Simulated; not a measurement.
# F5VHf, a composed functional: a self-consistent calculation at fixed positions

Program: an electronic-structure code (development build), plane waves with its own PAW datasets. The cell is a crystal's, with a point defect. It was generated, and needn't be a real material.

## Input

Lengths are in Å, energies in eV and positions fractional. Keys for the starting density, mixing and convergence are left out.

```yaml
crystal:
  lattice:
    - [-0.024124, 4.165187, 4.096243]
    - [3.791045, 0.079897, 3.992222]
    - [3.834906, 4.105027, 0.036037]
  atoms:
    - { symbol: F, position: [0.246485, 0.240791, 0.744852] }
    - { symbol: F, position: [0.767241, 0.759223, 0.238682] }
    - { symbol: F, position: [0.760319, 0.232221, 0.25756] }
    - { symbol: F, position: [0.244985, 0.751956, 0.753876] }
    - { symbol: F, position: [0.749798, 0.250747, 0.759852] }
    - { symbol: V, position: [0.496401, 0.508114, 0.496535] }
    - { symbol: Hf, position: [0.997927, 0.00127, 0.001427] }
kpoints:
  mp_grid: { grid: [4, 4, 4], shift: [0.0, 0.0, 0.0] }
magnetization:
  spin_polarized: false
scf:
  occupations: { method: fermi_dirac }
  lower_state_search: "off"
hamiltonian:
  pseudopotentials: { kind: paw }
  xc: { exchange: { b88: 0.47, rpw86: 0.53 }, correlation: pbesol }
basis:
  ecutwfc: 420
```

## Result

- Free energy: -22796.3336 eV per cell, -3256.6191 eV per atom (its zero depends on the PAW datasets)
- Energy extrapolated to zero smearing: -22796.1199 eV per cell
- Valence electrons: 74
- k-points at the start of the run: 36
- Spin: not polarised

Electrons near each atom are the smooth valence density's integral over a sphere (radii in Å: F 0.96, V 1.40, Hf 1.40). The spheres may overlap, only waves up to 11 Å⁻¹ are summed, and the values aren't ionic charges.

| Atom | Electrons |
|---|---|
| F 1 | 6.77 |
| F 2 | 6.79 |
| F 3 | 6.84 |
| F 4 | 6.83 |
| F 5 | 6.75 |
| V 6 | 12.28 |
| Hf 7 | 24.88 |

Long-wave Fourier components of the smooth valence density, as its integral over the cell times exp(-iG·r), in electrons:

| h k l | d, Å | Re | Im |
|---|---|---|---|
| 1 0 0 | 4.662 | 12.3 | 6.24 |
| 1 1 1 | 4.623 | 12.6 | 6.22 |
| 0 0 1 | 4.576 | 11.3 | 5.83 |
| 0 1 0 | 4.506 | 12.2 | -5.82 |
| 1 0 1 | 4.093 | 48.3 | 0.41 |
| 1 1 0 | 4.024 | 36.2 | 0.73 |
| 0 1 1 | 3.825 | 35.4 | -0.55 |
| 2 1 1 | 2.921 | 19.8 | 0.85 |
| 0 1 -1 | 2.821 | 19.2 | 0.55 |
| 1 1 2 | 2.802 | 19.1 | 1.66 |
| 1 0 -1 | 2.797 | 8.83 | 1.49 |
| 1 -1 0 | 2.787 | 19.1 | 1.20 |
| 1 2 1 | 2.748 | 8.78 | -1.60 |
| 2 0 1 | 2.472 | 9.84 | -5.13 |

This state isn't known to be the ground state.
